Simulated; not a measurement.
# ZnH2Cl3, a composed functional: a self-consistent calculation at fixed positions

Program: an electronic-structure code (development build), plane waves with its own PAW datasets. The system is an isolated atom, molecule or cluster in a periodic box.

## Input

Lengths are in Å, energies in eV and positions fractional. Keys for the starting density, mixing and convergence are left out.

```yaml
crystal:
  lattice:
    - [11.58538, 0.0, 0.0]
    - [0.0, 12.46066, 0.0]
    - [0.0, 0.0, 11.061952]
  atoms:
    - { symbol: Zn, position: [0.493844268, 0.499239855, 0.5033691] }
    - { symbol: H, position: [0.510072865, 0.440741933, 0.393073429] }
    - { symbol: H, position: [0.375314351, 0.50556181, 0.554102826] }
    - { symbol: Cl, position: [0.624685649, 0.567889369, 0.606926571] }
    - { symbol: Cl, position: [0.452668873, 0.651049052, 0.414676807] }
    - { symbol: Cl, position: [0.521236535, 0.348950948, 0.597654737] }
kpoints:
  mp_grid: { grid: [1, 1, 1], shift: [0.0, 0.0, 0.0] }
magnetization:
  spin_polarized: false
scf:
  occupations: { method: gaussian, width: 0.0871 }
  lower_state_search: "off"
hamiltonian:
  pseudopotentials: { kind: paw }
  xc: { exchange: r2scan, correlation: pbe }
basis:
  ecutwfc: 500
```

## Result

- Free energy: -6604.8617 eV per cell, -1100.8103 eV per atom (its zero depends on the PAW datasets)
- Energy extrapolated to zero smearing: -6604.8334 eV per cell
- Valence electrons: 35
- k-points at the start of the run: 1
- Spin: not polarised

Electrons near each atom are the smooth valence density's integral over a sphere (radii in Å: Zn 1.40, H 0.66, Cl 1.28). The spheres may overlap, only waves up to 11 Å⁻¹ are summed, and the values aren't ionic charges.

| Atom | Electrons |
|---|---|
| Zn 1 | 12.35 |
| H 2 | 0.65 |
| H 3 | 0.60 |
| Cl 4 | 6.28 |
| Cl 5 | 6.10 |
| Cl 6 | 6.10 |

Long-wave Fourier components of the smooth valence density, as its integral over the cell times exp(-iG·r), in electrons:

| h k l | d, Å | Re | Im |
|---|---|---|---|
| 0 1 0 | 12.461 | -27.5 | 2.50 |
| 1 0 0 | 11.585 | -30.9 | 2.71 |
| 0 0 1 | 11.062 | -29.6 | 4.63 |
| 1 1 0 | 8.485 | 24.5 | -3.99 |
| 1 -1 0 | 8.485 | 23.9 | -1.22 |
| 0 1 1 | 8.273 | 27.3 | -5.98 |
| 0 1 -1 | 8.273 | 19.8 | 1.89 |
| 1 0 1 | 8.001 | 22.3 | -4.96 |
| 1 0 -1 | 8.001 | 30.4 | 1.58 |
| 1 1 1 | 6.732 | -22.2 | 4.04 |
| 1 1 -1 | 6.732 | -20.6 | 1.66 |
| 1 -1 1 | 6.732 | -13.6 | 4.70 |
| 1 -1 -1 | 6.732 | -27.6 | -3.75 |
| 0 2 0 | 6.230 | 12.3 | -3.97 |

This state isn't known to be the ground state.
